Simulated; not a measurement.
# Zr4N4Se2, HSE06: a self-consistent calculation at fixed positions

Program: an electronic-structure code (development build), plane waves with its own PAW datasets. The cell is a known structure type with other elements put in, then strained and with its atoms displaced. It was generated, and needn't be a real material.

## Input

Lengths are in Å, energies in eV and positions fractional. Keys for the starting density, mixing and convergence are left out.

```yaml
crystal:
  lattice:
    - [3.738338, 0.011242, -0.009492]
    - [-1.859434, 3.248289, 0.012611]
    - [-0.033696, 0.032238, 13.123182]
  atoms:
    - { symbol: Zr, position: [0.35241, 0.635561, 0.894076] }
    - { symbol: Zr, position: [0.655083, 0.33955, 0.416197] }
    - { symbol: Zr, position: [0.260543, 0.609023, 0.590259] }
    - { symbol: Zr, position: [0.621721, 0.357029, 0.088062] }
    - { symbol: "N", position: [0.450767, 0.749077, 0.095852] }
    - { symbol: "N", position: [0.678865, 0.37484, 0.587351] }
    - { symbol: "N", position: [0.349631, 0.629556, 0.423375] }
    - { symbol: "N", position: [0.687807, 0.265744, 0.932319] }
    - { symbol: Se, position: [0.965921, 0.045536, 0.224717] }
    - { symbol: Se, position: [0.99459, 0.051162, 0.733036] }
kpoints:
  mp_grid: { grid: [3, 3, 1], shift: [0, 0, 0] }
magnetization:
  spin_polarized: false
scf:
  occupations: { method: fermi_dirac }
hamiltonian:
  pseudopotentials: { kind: paw }
  xc: hse06
basis:
  ecutwfc: 420
```

## Result

The hybrid ran on the mesh above. Its free energy and density were then corrected to a 6×6×2 mesh, by adding the change that a PBE run showed between the two meshes.

- Free energy: -29231.7027 eV per cell, -2923.1703 eV per atom (its zero depends on the PAW datasets)
- Valence electrons: 100
- k-points at the start of the run: 5
- Spin: not polarised

Electrons near each atom are the smooth valence density's integral over a sphere (radii in Å: Zr 1.40, N 1.02, Se 1.40). The spheres may overlap, only waves up to 11 Å⁻¹ are summed, and the values aren't ionic charges.

| Atom | Electrons |
|---|---|
| Zr 1 | 9.92 |
| Zr 2 | 10.24 |
| Zr 3 | 10.50 |
| Zr 4 | 10.67 |
| N 5 | 5.05 |
| N 6 | 5.09 |
| N 7 | 5.05 |
| N 8 | 4.99 |
| Se 9 | 15.11 |
| Se 10 | 15.22 |

Long-wave Fourier components of the smooth valence density, as the integral over the cell of the density times exp(-iG·r), in electrons:

| h k l | d, Å | Re | Im |
|---|---|---|---|
| 0 0 1 | 13.123 | 0.00 | 1.04 |
| 0 0 2 | 6.561 | -2.72 | -8.60 |
| 0 0 3 | 4.374 | -4.83 | -1.68 |
| 0 0 4 | 3.281 | -3.71 | 11.6 |
| 0 1 0 | 3.254 | -0.46 | -8.45 |
| 1 0 0 | 3.250 | 1.33 | 3.79 |
| 1 -1 0 | 3.233 | 6.22 | 10.7 |
| 0 1 1 | 3.162 | 1.59 | -1.65 |
| 1 0 -1 | 3.156 | -11.8 | -0.58 |
| 0 1 -1 | 3.155 | 8.70 | 1.80 |
| 1 0 1 | 3.153 | 4.22 | 6.45 |
| 1 -1 -1 | 3.144 | 6.82 | 3.07 |
| 1 -1 1 | 3.134 | -2.98 | 0.11 |
| 0 1 2 | 2.921 | -29.2 | -0.71 |

This state isn't known to be the ground state.
